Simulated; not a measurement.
# TiPbO3, PBE +U: a self-consistent calculation at fixed positions

Program: an electronic-structure code (development build), plane waves with its own PAW datasets. The cell is strained, with displaced atoms. It was generated, and needn't be a real material.

## Input

Lengths are in Å, energies in eV and positions fractional. Keys for the starting density, mixing and convergence are left out.

```yaml
crystal:
  lattice:
    - [3.834705, 0.010299, 0.023629]
    - [0.010299, 3.915795, -0.020051]
    - [0.025148, -0.02134, 4.066101]
  atoms:
    - { symbol: Ti, position: [0.030436, 0.054419, 0.040396] }
    - { symbol: Pb, position: [0.491668, 0.522101, 0.453044] }
    - { symbol: O, position: [0.988589, 0.022906, 0.5894] }
    - { symbol: O, position: [0.538129, 0.990496, 0.093853] }
    - { symbol: O, position: [0.96549, 0.531242, 0.129559] }
kpoints:
  mp_grid: { grid: [5, 5, 5], shift: [0.0, 0.5, 0.0] }
magnetization:
  spin_polarized: true
scf:
  occupations: { method: gaussian, width: 0.0137 }
hamiltonian:
  pseudopotentials: { kind: paw }
  xc: pbe
  hubbard:
    projectors: all-electron-ortho-atomic
    sites: [{ species: Ti, l: d, u: 7.52, j: 0.8 }]
    double_counting: amf
basis:
  ecutwfc: 420
```

## Result

- Free energy: -16111.7281 eV per cell, -3222.3456 eV per atom (its zero depends on the PAW datasets)
- Energy extrapolated to zero smearing: -16111.7281 eV per cell
- Valence electrons: 44
- k-points at the start of the run: 63
- Spin: collinear, with every site's spin moment under 0.01 μB

Electrons near each atom are the smooth valence density's integral over a sphere (radii in Å: Ti 1.40, Pb 1.40, O 0.95). The spheres may overlap, only waves up to 11 Å⁻¹ are summed, and the values aren't ionic charges.

| Atom | Electrons |
|---|---|
| Ti 1 | 11.96 |
| Pb 2 | 11.99 |
| O 3 | 5.67 |
| O 4 | 5.75 |
| O 5 | 5.75 |

Eigenvalues of the Hubbard occupation matrices (spin up; spin down):

- Ti 1 3d: 0.16 0.19 0.20 0.30 0.32; 0.16 0.19 0.20 0.30 0.32

Long-wave Fourier components of the smooth valence density, as the integral over the cell of the density times exp(-iG·r), in electrons:

| h k l | d, Å | Re | Im |
|---|---|---|---|
| 0 0 1 | 4.066 | 2.70 | -8.73 |
| 0 1 0 | 3.916 | 3.96 | -1.02 |
| 1 0 0 | 3.834 | 4.19 | 0.57 |
| 0 1 -1 | 2.835 | 9.24 | -5.18 |
| 1 0 1 | 2.807 | 9.56 | 2.23 |
| 0 1 1 | 2.806 | 10.7 | 1.50 |
| 1 0 -1 | 2.772 | 8.17 | -1.49 |
| 1 1 0 | 2.747 | 8.32 | -3.60 |
| 1 -1 0 | 2.732 | 9.39 | 2.76 |
| 1 -1 1 | 2.285 | -8.09 | 2.38 |
| 1 1 1 | 2.278 | -9.22 | 2.11 |
| 1 1 -1 | 2.275 | -8.38 | -5.40 |
| 1 -1 -1 | 2.251 | -7.23 | -4.14 |
| 0 0 2 | 2.033 | 10.3 | -8.75 |

This state isn't known to be the ground state.
